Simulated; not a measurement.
# CH4, r2SCAN: a self-consistent calculation at fixed positions

Program: an electronic-structure code (development build), plane waves with its own PAW datasets. The system is an isolated atom, molecule or cluster in a periodic box.

## Input

Lengths are in Å, energies in eV and positions fractional. Keys for the starting density, mixing and convergence are left out.

```yaml
crystal:
  lattice:
    - [10.592546, 0.0, 0.0]
    - [0.0, 10.579456, 0.0]
    - [0.0, 0.0, 10.413385]
  atoms:
    - { symbol: C, position: [0.492095251, 0.504400401, 0.498741149] }
    - { symbol: H, position: [0.449881253, 0.425055635, 0.544693913] }
    - { symbol: H, position: [0.514847997, 0.574944365, 0.568165679] }
    - { symbol: H, position: [0.424530354, 0.543212853, 0.431834321] }
    - { symbol: H, position: [0.575469646, 0.476195408, 0.446108998] }
kpoints:
  mp_grid: { grid: [1, 1, 1], shift: [0.0, 0.0, 0.0] }
magnetization:
  spin_polarized: false
scf:
  occupations: { method: gaussian, width: 0.0203 }
  lower_state_search: "off"
hamiltonian:
  pseudopotentials: { kind: paw }
  xc: r2scan
basis:
  ecutwfc: 500
```

## Result

- Free energy: -316.6752 eV per cell, -63.3350 eV per atom (its zero depends on the PAW datasets)
- Energy extrapolated to zero smearing: -316.6752 eV per cell
- Valence electrons: 8
- k-points at the start of the run: 1
- Spin: not polarised

Electrons near each atom are the smooth valence density's integral over a sphere (radii in Å: C 1.06, H 0.66). The spheres may overlap, only waves up to 11 Å⁻¹ are summed, and the values aren't ionic charges.

| Atom | Electrons |
|---|---|
| C 1 | 4.68 |
| H 2 | 0.91 |
| H 3 | 0.90 |
| H 4 | 0.89 |
| H 5 | 0.89 |

Long-wave Fourier components of the smooth valence density, as its integral over the cell times exp(-iG·r), in electrons:

| h k l | d, Å | Re | Im |
|---|---|---|---|
| 1 0 0 | 10.592 | -7.44 | -0.40 |
| 0 1 0 | 10.579 | -7.45 | 0.22 |
| 0 0 1 | 10.413 | -7.43 | -0.08 |
| 1 1 0 | 7.485 | 6.94 | 0.14 |
| 1 -1 0 | 7.485 | 6.91 | 0.57 |
| 1 0 1 | 7.426 | 6.92 | 0.39 |
| 1 0 -1 | 7.426 | 6.91 | 0.34 |
| 0 1 1 | 7.421 | 6.92 | -0.06 |
| 0 1 -1 | 7.421 | 6.92 | -0.30 |
| 1 1 1 | 6.078 | -6.45 | -0.32 |
| 1 1 -1 | 6.078 | -6.46 | 0.02 |
| 1 -1 1 | 6.078 | -6.45 | -0.47 |
| 1 -1 -1 | 6.078 | -6.43 | -0.54 |
| 2 0 0 | 5.296 | 5.98 | 0.68 |

This state isn't known to be the ground state.
